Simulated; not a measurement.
# PbI2, r2SCAN: a self-consistent calculation at fixed positions

Program: an electronic-structure code (development build), plane waves with its own PAW datasets. The cell is strained, with displaced atoms. It was generated, and needn't be a real material.

## Input

Lengths are in Å, energies in eV and positions fractional. Keys for the starting density, mixing and convergence are left out.

```yaml
crystal:
  lattice:
    - [4.468112, 0.062312, -0.072218]
    - [-2.180092, 3.801406, 0.043657]
    - [-0.110619, 0.013349, 7.016108]
  atoms:
    - { symbol: Pb, position: [0.967093, 0.969587, 0.986621] }
    - { symbol: I, position: [0.318162, 0.71233, 0.277638] }
    - { symbol: I, position: [0.620921, 0.303355, 0.741958] }
kpoints:
  mp_grid: { grid: [5, 5, 3], shift: [0.0, 0.0, 0.5] }
magnetization:
  spin_polarized: false
scf:
  occupations: { method: cold, width: 0.0143 }
  lower_state_search: "off"
hamiltonian:
  pseudopotentials: { kind: paw }
  xc: r2scan
basis:
  ecutwfc: 500
```

## Result

- Free energy: -26978.9349 eV per cell, -8992.9783 eV per atom (its zero depends on the PAW datasets)
- Energy extrapolated to zero smearing: -26978.9349 eV per cell
- Valence electrons: 48
- k-points at the start of the run: 38
- Spin: not polarised

Electrons near each atom are the smooth valence density's integral over a sphere (radii in Å: Pb 1.40, I 1.40). The spheres may overlap, only waves up to 11 Å⁻¹ are summed, and the values aren't ionic charges.

| Atom | Electrons |
|---|---|
| Pb 1 | 11.87 |
| I 2 | 15.09 |
| I 3 | 15.12 |

Long-wave Fourier components of the smooth valence density, as the integral over the cell of the density times exp(-iG·r), in electrons:

| h k l | d, Å | Re | Im |
|---|---|---|---|
| 0 0 1 | 7.013 | 8.61 | 1.15 |
| 1 0 0 | 3.906 | -4.89 | -0.81 |
| 0 1 0 | 3.831 | 2.16 | 2.06 |
| 1 -1 0 | 3.812 | -5.37 | -3.39 |
| 0 0 2 | 3.507 | -13.7 | 4.19 |
| 1 0 -1 | 3.450 | 27.5 | 5.98 |
| 1 -1 -1 | 3.391 | -6.91 | -5.32 |
| 1 0 1 | 3.376 | -8.50 | 0.24 |
| 0 1 1 | 3.369 | 29.7 | -0.18 |
| 0 1 -1 | 3.356 | -12.2 | 0.63 |
| 1 -1 1 | 3.308 | 26.4 | 4.15 |
| 1 0 -2 | 2.643 | 13.2 | 2.39 |
| 1 -1 -2 | 2.620 | 19.2 | 3.92 |
| 0 1 2 | 2.593 | 7.15 | 2.07 |

This state isn't known to be the ground state.
